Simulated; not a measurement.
# Ga6Ni2, PBE: a self-consistent calculation at fixed positions

Program: an electronic-structure code (development build), plane waves with its own PAW datasets. The cell is a known structure type with other elements put in, at an estimated volume. It was generated, and needn't be a real material.

## Input

Lengths are in Å, energies in eV and positions fractional. Keys for the starting density, mixing and convergence are left out.

```yaml
crystal:
  lattice:
    - [3.67227291, 3.67227291, 0.0]
    - [-3.67227291, 3.67227291, 0.0]
    - [1.83613695, 1.83613695, -4.23425682]
  atoms:
    - { symbol: Ga, position: [0.0, 0.5, 0.0] }
    - { symbol: Ga, position: [0.5, 0.0, 0.0] }
    - { symbol: Ni, position: [0.0, 0.0, 0.0], spin: 2, spin_axis: [0.80047, 0.22858, -0.55408] }
    - { symbol: Ni, position: [0.5, 0.5, 0.0], spin: 2, spin_axis: [-0.15132, 0.21875, 0.96398] }
    - { symbol: Ga, position: [0.0, 0.75, 0.5] }
    - { symbol: Ga, position: [0.5, 0.25, 0.5] }
    - { symbol: Ga, position: [0.0, 0.25, 0.5] }
    - { symbol: Ga, position: [0.5, 0.75, 0.5] }
kpoints:
  mp_grid: { grid: [4, 4, 4], shift: [0.0, 0.5, 0.0] }
magnetization:
  noncollinear: true
  spin_orbit: false
scf:
  occupations: { method: gaussian, width: 0.0631 }
hamiltonian:
  pseudopotentials: { kind: paw }
  xc: pbe
basis:
  ecutwfc: 420
```

## Result

- Free energy: -34377.2213 eV per cell, -4297.1527 eV per atom (its zero depends on the PAW datasets)
- Energy extrapolated to zero smearing: -34377.2147 eV per cell
- Valence electrons: 114
- k-points at the start of the run: 64 (the crystal's symmetry wasn't imposed)
- Spin: spinor wavefunctions, with every site's spin moment under 0.01 μB

Electrons near each atom are the smooth valence density's integral over a sphere (radii in Å: Ga 1.40, Ni 1.38). The spheres may overlap, only waves up to 11 Å⁻¹ are summed, and the values aren't ionic charges.

| Atom | Electrons |
|---|---|
| Ga 1 | 12.18 |
| Ga 2 | 12.18 |
| Ni 3 | 17.59 |
| Ni 4 | 17.59 |
| Ga 5 | 12.23 |
| Ga 6 | 12.23 |
| Ga 7 | 12.23 |
| Ga 8 | 12.23 |

Long-wave Fourier components of the smooth valence density, as its integral over the cell times exp(-iG·r), in electrons:

| h k l | d, Å | Re | Im |
|---|---|---|---|
| 0 0 1 | 4.234 | 9.81 | 0.00 |
| 1 1 1 | 3.369 | 9.45 | 0.00 |
| 1 -1 1 | 3.369 | 9.45 | 0.00 |
| 1 1 0 | 3.369 | 9.45 | 0.00 |
| 1 -1 0 | 3.369 | 9.45 | 0.00 |
| 0 2 0 | 2.597 | 8.58 | 0.00 |
| 2 0 1 | 2.597 | 8.56 | 0.00 |
| 1 1 2 | 2.238 | 7.82 | 0.00 |
| 1 -1 2 | 2.238 | 7.82 | 0.00 |
| 1 1 -1 | 2.238 | 7.82 | 0.00 |
| 1 -1 -1 | 2.238 | 7.82 | 0.00 |
| 2 0 2 | 2.214 | 67.4 | 0.00 |
| 0 2 1 | 2.214 | 67.5 | 0.00 |
| 0 2 -1 | 2.214 | 67.5 | 0.00 |

This state isn't known to be the ground state.
